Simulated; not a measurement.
# Bi2S2FeSe, PBE +U: a self-consistent calculation at fixed positions

Program: an electronic-structure code (development build), plane waves with its own PAW datasets. The cell is a crystal's, with a point defect. It was generated, and needn't be a real material.

## Input

Lengths are in Å, energies in eV and positions fractional. Keys for the starting density, mixing and convergence are left out.

```yaml
crystal:
  lattice:
    - [4.031882, -0.024679, -0.005202]
    - [-2.037314, 3.483054, 0.009313]
    - [-2.035144, 1.187239, 9.35922]
  atoms:
    - { symbol: Bi, position: [0.416497, 0.636203, 0.215401] }
    - { symbol: Bi, position: [0.645585, 0.455504, 0.795039] }
    - { symbol: S, position: [0.234676, 0.823489, 0.613304] }
    - { symbol: S, position: [0.735226, 0.103801, 0.351517] }
    - { symbol: Fe, position: [0.009787, 0.115308, 0.020666], spin: 4, spin_axis: [-0.21087, 0.12301, 0.96974] }
    - { symbol: Se, position: [0.632858, 0.71074, 0.510106] }
kpoints:
  mp_grid: { grid: [5, 5, 2], shift: [0.5, 0.0, 0.0] }
magnetization:
  noncollinear: true
  spin_orbit: false
scf:
  occupations: { method: fermi_dirac, width: 0.0112 }
hamiltonian:
  pseudopotentials: { kind: paw }
  xc: pbe
  hubbard:
    projectors: all-electron-ortho-atomic
    sites: [{ species: Fe, l: d, u_eff: 4.72 }]
basis:
  ecutwfc: 420
```

## Result

- Free energy: -36537.6330 eV per cell, -6089.6055 eV per atom (its zero depends on the PAW datasets)
- Energy extrapolated to zero smearing: -36537.6325 eV per cell
- Valence electrons: 74
- k-points at the start of the run: 50
- Spin: spinor wavefunctions
- Total spin moment of the cell: about (-0.7, 0.4, 3.2) μB

Electrons near each atom are the smooth valence density's integral over a sphere (radii in Å: Bi 1.40, S 1.32, Fe 1.40, Se 1.40). The spheres may overlap, only waves up to 11 Å⁻¹ are summed, and the values aren't ionic charges. The spin moments are the program's own, under a smooth weight round each atom that overlaps its neighbours', so an atom can show some of a neighbour's spin and they needn't add up to the total.

| Atom | Electrons | Spin moment (x, y, z), μB |
|---|---|---|
| Bi 1 | 13.12 | 0.00, 0.00, 0.00 |
| Bi 2 | 12.79 | 0.00, 0.00, 0.02 |
| S 3 | 5.49 | 0.00, 0.00, 0.02 |
| S 4 | 6.14 | -0.01, 0.00, 0.02 |
| Fe 5 | 15.10 | -0.60, 0.35, 2.75 |
| Se 6 | 15.86 | 0.00, 0.00, 0.02 |

Eigenvalues of the Hubbard occupation matrices (spin and orbital together):

- Fe 5 3d: 0.01 0.02 0.02 0.85 0.88 0.96 0.97 0.99 0.99 0.99

Long-wave Fourier components of the smooth valence density, as its integral over the cell times exp(-iG·r), in electrons:

| h k l | d, Å | Re | Im |
|---|---|---|---|
| 0 0 1 | 9.354 | -0.54 | -2.05 |
| 0 0 2 | 4.677 | 6.33 | -4.07 |
| 1 -1 -1 | 3.480 | -16.5 | 0.59 |
| 0 1 0 | 3.443 | -4.32 | 8.49 |
| 1 0 0 | 3.442 | -8.91 | 10.5 |
| 1 -1 0 | 3.397 | 20.0 | 14.1 |
| 0 1 1 | 3.372 | 9.51 | -24.3 |
| 1 0 -1 | 3.367 | 23.7 | -8.44 |
| 1 -1 -2 | 3.141 | 8.30 | 12.5 |
| 0 0 3 | 3.118 | -7.13 | 0.19 |
| 1 0 1 | 3.108 | 9.19 | -6.93 |
| 0 1 -1 | 3.106 | 2.23 | -13.9 |
| 1 -1 1 | 2.967 | 20.5 | 2.12 |
| 0 1 2 | 2.957 | 22.8 | -2.51 |

This state isn't known to be the ground state.
